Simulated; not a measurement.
# CoIr3, a composed functional: a self-consistent calculation at fixed positions

Program: an electronic-structure code (development build), plane waves with its own PAW datasets. The cell is a known structure type with other elements put in, then strained and with its atoms displaced. It was generated, and needn't be a real material.

## Input

Lengths are in Å, energies in eV and positions fractional. Keys for the starting density, mixing and convergence are left out.

```yaml
crystal:
  lattice:
    - [3.718474, 0.015872, 0.003545]
    - [0.015872, 3.753393, 0.017126]
    - [0.003545, 0.017126, 3.752898]
  atoms:
    - { symbol: Co, position: [0.106127, 0.046003, 0.015713] }
    - { symbol: Ir, position: [0.03222, 0.433334, 0.480521] }
    - { symbol: Ir, position: [0.489505, 0.973616, 0.504852] }
    - { symbol: Ir, position: [0.519812, 0.564818, 0.971741] }
kpoints:
  mp_grid: { grid: [3, 3, 3], shift: [0, 0, 0] }
magnetization:
  spin_polarized: false
scf:
  occupations: { method: gaussian, width: 0.2089 }
hamiltonian:
  pseudopotentials: { kind: paw }
  xc:
    exchange: pbe
    correlation: pbe
    exx: { coeff: 0.402, omega: 0.242 }
basis:
  ecutwfc: 420
```

## Result

The hybrid ran on the mesh above. Its free energy and density were then corrected to a 5×5×5 mesh, by adding the change that a PBE run showed between the two meshes.

- Free energy: -40934.0121 eV per cell, -10233.5030 eV per atom (its zero depends on the PAW datasets)
- Valence electrons: 68
- k-points at the start of the run: 14
- Spin: not polarised

Electrons near each atom are the smooth valence density's integral over a sphere (radii in Å: Co 1.39, Ir 1.40). The spheres may overlap, only waves up to 11 Å⁻¹ are summed, and the values aren't ionic charges.

| Atom | Electrons |
|---|---|
| Co 1 | 17.56 |
| Ir 2 | 16.46 |
| Ir 3 | 16.62 |
| Ir 4 | 16.50 |

Long-wave Fourier components of the smooth valence density, as its integral over the cell times exp(-iG·r), in electrons:

| h k l | d, Å | Re | Im |
|---|---|---|---|
| 0 1 0 | 3.753 | 3.21 | -2.15 |
| 0 0 1 | 3.753 | 1.80 | -0.37 |
| 1 0 0 | 3.718 | -1.03 | -10.3 |
| 0 1 1 | 2.666 | 1.20 | 0.84 |
| 1 1 0 | 2.653 | -2.65 | -18.0 |
| 1 0 1 | 2.644 | -0.19 | -7.62 |
| 0 1 -1 | 2.642 | 4.08 | 3.41 |
| 1 0 -1 | 2.639 | 2.04 | -0.15 |
| 1 -1 0 | 2.630 | 3.59 | 3.97 |
| 1 1 1 | 2.174 | 23.6 | -7.69 |
| 1 -1 -1 | 2.159 | 27.3 | -6.93 |
| 1 1 -1 | 2.158 | 24.2 | -9.63 |
| 1 -1 1 | 2.149 | 26.6 | -5.68 |
| 0 2 0 | 1.877 | 19.0 | -3.25 |

This state isn't known to be the ground state.
